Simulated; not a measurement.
# Mg3Tl3La3, a composed functional: a self-consistent calculation at fixed positions

Program: an electronic-structure code (development build), plane waves with its own PAW datasets. The cell is a known structure type with other elements put in, then strained and with its atoms displaced. It was generated, and needn't be a real material.

## Input

Lengths are in Å, energies in eV and positions fractional. Keys for the starting density, mixing and convergence are left out.

```yaml
crystal:
  lattice:
    - [3.981131, 6.859756, 0.017895]
    - [-4.061882, 6.906378, 0.015614]
    - [0.001396, 0.01184, 4.853836]
  atoms:
    - { symbol: Mg, position: [0.754039, 0.269776, 0.473234] }
    - { symbol: Mg, position: [0.258569, 0.002945, 0.481257] }
    - { symbol: Mg, position: [0.000719, 0.770616, 0.480341] }
    - { symbol: Tl, position: [0.003964, 0.003027, 0.971674] }
    - { symbol: Tl, position: [0.662634, 0.647697, 0.492046] }
    - { symbol: Tl, position: [0.323084, 0.319468, 0.470715] }
    - { symbol: La, position: [0.442448, 0.521679, 0.980487] }
    - { symbol: La, position: [0.582626, 0.989555, 0.019914] }
    - { symbol: La, position: [0.003062, 0.41664, 0.017404] }
kpoints:
  mp_grid: { grid: [3, 3, 4], shift: [0.0, 0.0, 0.5] }
magnetization:
  spin_polarized: false
scf:
  occupations: { method: fermi_dirac }
  lower_state_search: "off"
hamiltonian:
  pseudopotentials: { kind: paw }
  xc: { exchange: { rpw86: 0.61, b88: 0.39 }, correlation: lda }
basis:
  ecutwfc: 420
```

## Result

- Free energy: -59730.0190 eV per cell, -6636.6688 eV per atom (its zero depends on the PAW datasets)
- Energy extrapolated to zero smearing: -59729.9638 eV per cell
- Valence electrons: 102
- k-points at the start of the run: 18
- Spin: not polarised

Electrons near each atom are the smooth valence density's integral over a sphere (radii in Å: Mg 1.40, Tl 1.40, La 1.40). The spheres may overlap, only waves up to 11 Å⁻¹ are summed, and the values aren't ionic charges.

| Atom | Electrons |
|---|---|
| Mg 1 | 8.94 |
| Mg 2 | 8.90 |
| Mg 3 | 8.84 |
| Tl 4 | 11.44 |
| Tl 5 | 11.50 |
| Tl 6 | 11.54 |
| La 7 | 8.21 |
| La 8 | 8.19 |
| La 9 | 8.21 |

Long-wave Fourier components of the smooth valence density, as its integral over the cell times exp(-iG·r), in electrons:

| h k l | d, Å | Re | Im |
|---|---|---|---|
| 0 1 0 | 6.980 | 1.32 | -4.27 |
| 1 0 0 | 6.909 | 2.17 | 0.28 |
| 1 1 0 | 6.883 | 2.58 | -2.07 |
| 0 0 1 | 4.854 | -14.0 | -4.88 |
| 1 -1 0 | 4.021 | 15.2 | -8.65 |
| 1 2 0 | 4.006 | 7.61 | -2.84 |
| 0 1 1 | 3.989 | 3.11 | -0.28 |
| 0 1 -1 | 3.981 | 6.79 | -1.79 |
| 1 0 1 | 3.977 | 5.03 | 1.74 |
| 1 1 1 | 3.976 | 5.34 | 6.64 |
| 1 0 -1 | 3.966 | 5.11 | -0.06 |
| 2 1 0 | 3.966 | 14.4 | 8.75 |
| 1 1 -1 | 3.958 | 4.06 | -0.05 |
| 0 2 0 | 3.490 | 5.73 | 5.34 |

This state isn't known to be the ground state.
